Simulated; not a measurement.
# O8K4As4, r2SCAN: a self-consistent calculation at fixed positions

Program: an electronic-structure code (development build), plane waves with its own PAW datasets. The cell is strained, with displaced atoms. It was generated, and needn't be a real material.

## Input

Lengths are in Å, energies in eV and positions fractional. Keys for the starting density, mixing and convergence are left out.

```yaml
crystal:
  lattice:
    - [7.171856, 0.005387, 0.004033]
    - [0.005635, 7.477564, -0.000136]
    - [0.003041, -9.8e-05, 5.387949]
  atoms:
    - { symbol: O, position: [0.289487, 0.038598, 0.234659] }
    - { symbol: O, position: [0.736196, 0.921048, 0.752814] }
    - { symbol: O, position: [0.295672, 0.444796, 0.753933] }
    - { symbol: O, position: [0.68731, 0.564735, 0.232962] }
    - { symbol: K, position: [0.372698, 0.403939, 0.244956] }
    - { symbol: K, position: [0.624062, 0.591545, 0.738978] }
    - { symbol: K, position: [0.381442, 0.100923, 0.748524] }
    - { symbol: K, position: [0.619242, 0.882504, 0.269247] }
    - { symbol: O, position: [0.247486, 0.753216, 0.00603] }
    - { symbol: O, position: [0.720957, 0.238397, 0.509343] }
    - { symbol: O, position: [0.742392, 0.253244, 0.008035] }
    - { symbol: O, position: [0.268339, 0.743322, 0.483263] }
    - { symbol: As, position: [0.151336, 0.881763, 0.260414] }
    - { symbol: As, position: [0.85315, 0.123881, 0.738595] }
    - { symbol: As, position: [0.147576, 0.619386, 0.761482] }
    - { symbol: As, position: [0.856153, 0.374786, 0.247807] }
kpoints:
  mp_grid: { grid: [3, 3, 4], shift: [0.0, 0.5, 0.0] }
magnetization:
  spin_polarized: false
scf:
  occupations: { method: methfessel_paxton, width: 0.02 }
  lower_state_search: "off"
hamiltonian:
  pseudopotentials: { kind: paw }
  xc: r2scan
basis:
  ecutwfc: 500
```

## Result

- Free energy: -30181.2841 eV per cell, -1886.3303 eV per atom (its zero depends on the PAW datasets)
- Energy extrapolated to zero smearing: -30181.2841 eV per cell
- Valence electrons: 144
- k-points at the start of the run: 19
- Spin: not polarised

Electrons near each atom are the smooth valence density's integral over a sphere (radii in Å: O 0.95, K 1.40, As 1.40). The spheres may overlap, only waves up to 11 Å⁻¹ are summed, and the values aren't ionic charges.

| Atom | Electrons |
|---|---|
| O 1 | 5.99 |
| O 2 | 5.72 |
| O 3 | 5.80 |
| O 4 | 5.66 |
| K 5 | 7.87 |
| K 6 | 7.88 |
| K 7 | 7.85 |
| K 8 | 7.89 |
| O 9 | 5.83 |
| O 10 | 5.75 |
| O 11 | 5.77 |
| O 12 | 5.77 |
| As 13 | 16.11 |
| As 14 | 15.11 |
| As 15 | 15.14 |
| As 16 | 14.64 |

Long-wave Fourier components of the smooth valence density, as the integral over the cell of the density times exp(-iG·r), in electrons:

| h k l | d, Å | Re | Im |
|---|---|---|---|
| 0 1 0 | 7.478 | -0.65 | 1.57 |
| 1 0 0 | 7.172 | 2.49 | -0.59 |
| 0 0 1 | 5.388 | -0.50 | -0.72 |
| 1 1 0 | 5.180 | 31.9 | -0.52 |
| 1 -1 0 | 5.172 | -28.3 | 0.60 |
| 0 1 -1 | 4.371 | -4.37 | 0.63 |
| 0 1 1 | 4.371 | -0.78 | -1.07 |
| 1 0 1 | 4.310 | -0.54 | -0.18 |
| 1 0 -1 | 4.305 | 3.36 | -2.85 |
| 0 2 0 | 3.739 | 3.50 | 1.09 |
| 1 1 1 | 3.736 | -33.2 | -1.42 |
| 1 -1 1 | 3.733 | -28.9 | -0.51 |
| 1 1 -1 | 3.733 | 31.6 | 0.82 |
| 1 -1 -1 | 3.730 | 27.9 | -3.41 |

This state isn't known to be the ground state.
